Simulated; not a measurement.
# AgAlS2, PBEsol: a self-consistent calculation at fixed positions

Program: an electronic-structure code (development build), plane waves with its own PAW datasets. The cell matches entry 7209296 of the Crystallography Open Database, at 1.017 times its volume per atom.

## Input

Lengths are in Å, energies in eV and positions fractional. Keys for the starting density, mixing and convergence are left out.

```yaml
crystal:
  lattice:
    - [3.519234, 0.0, 0.0]
    - [-1.759617, 3.047747, 0.0]
    - [0.0, 0.0, 6.877589]
  atoms:
    - { symbol: Ag, position: [0.3333, 0.6667, 0.545] }
    - { symbol: Al, position: [0.0, 0.0, 0.0] }
    - { symbol: S, position: [0.3333, 0.6667, 0.186] }
    - { symbol: S, position: [0.6667, 0.3333, 0.814] }
kpoints:
  mp_grid: { grid: [6, 6, 3], shift: [0.0, 0.0, 0.5] }
magnetization:
  spin_polarized: false
scf:
  occupations: { method: fermi_dirac }
  lower_state_search: "off"
hamiltonian:
  pseudopotentials: { kind: paw }
  xc: pbesol
basis:
  ecutwfc: 420
```

## Result

- Free energy: -9819.3872 eV per cell, -2454.8468 eV per atom (its zero depends on the PAW datasets)
- Energy extrapolated to zero smearing: -9819.3872 eV per cell
- Valence electrons: 34
- k-points at the start of the run: 34
- Spin: not polarised

Electrons near each atom are the smooth valence density's integral over a sphere (radii in Å: Ag 1.40, Al 1.40, S 1.32). The spheres may overlap, only waves up to 11 Å⁻¹ are summed, and the values aren't ionic charges.

| Atom | Electrons |
|---|---|
| Ag 1 | 17.94 |
| Al 2 | 2.40 |
| S 3 | 5.46 |
| S 4 | 5.47 |

Long-wave Fourier components of the smooth valence density, as the integral over the cell of the density times exp(-iG·r), in electrons:

| h k l | d, Å | Re | Im |
|---|---|---|---|
| 0 0 1 | 6.878 | -10.5 | 4.80 |
| 0 0 2 | 3.439 | 7.94 | -7.41 |
| 0 1 0 | 3.048 | -8.59 | 11.0 |
| 1 0 0 | 3.048 | -8.59 | -11.0 |
| 1 -1 0 | 3.048 | -8.60 | 11.0 |
| 0 1 1 | 2.786 | 5.90 | -11.6 |
| 0 1 -1 | 2.786 | 4.35 | -8.25 |
| 1 0 1 | 2.786 | 4.35 | 8.25 |
| 1 0 -1 | 2.786 | 5.90 | 11.6 |
| 1 -1 1 | 2.786 | 5.90 | -11.6 |
| 1 -1 -1 | 2.786 | 4.36 | -8.25 |
| 0 0 3 | 2.292 | -9.23 | 7.41 |
| 0 1 2 | 2.281 | 3.06 | 9.88 |
| 0 1 -2 | 2.281 | -9.62 | 4.60 |

This state isn't known to be the ground state.
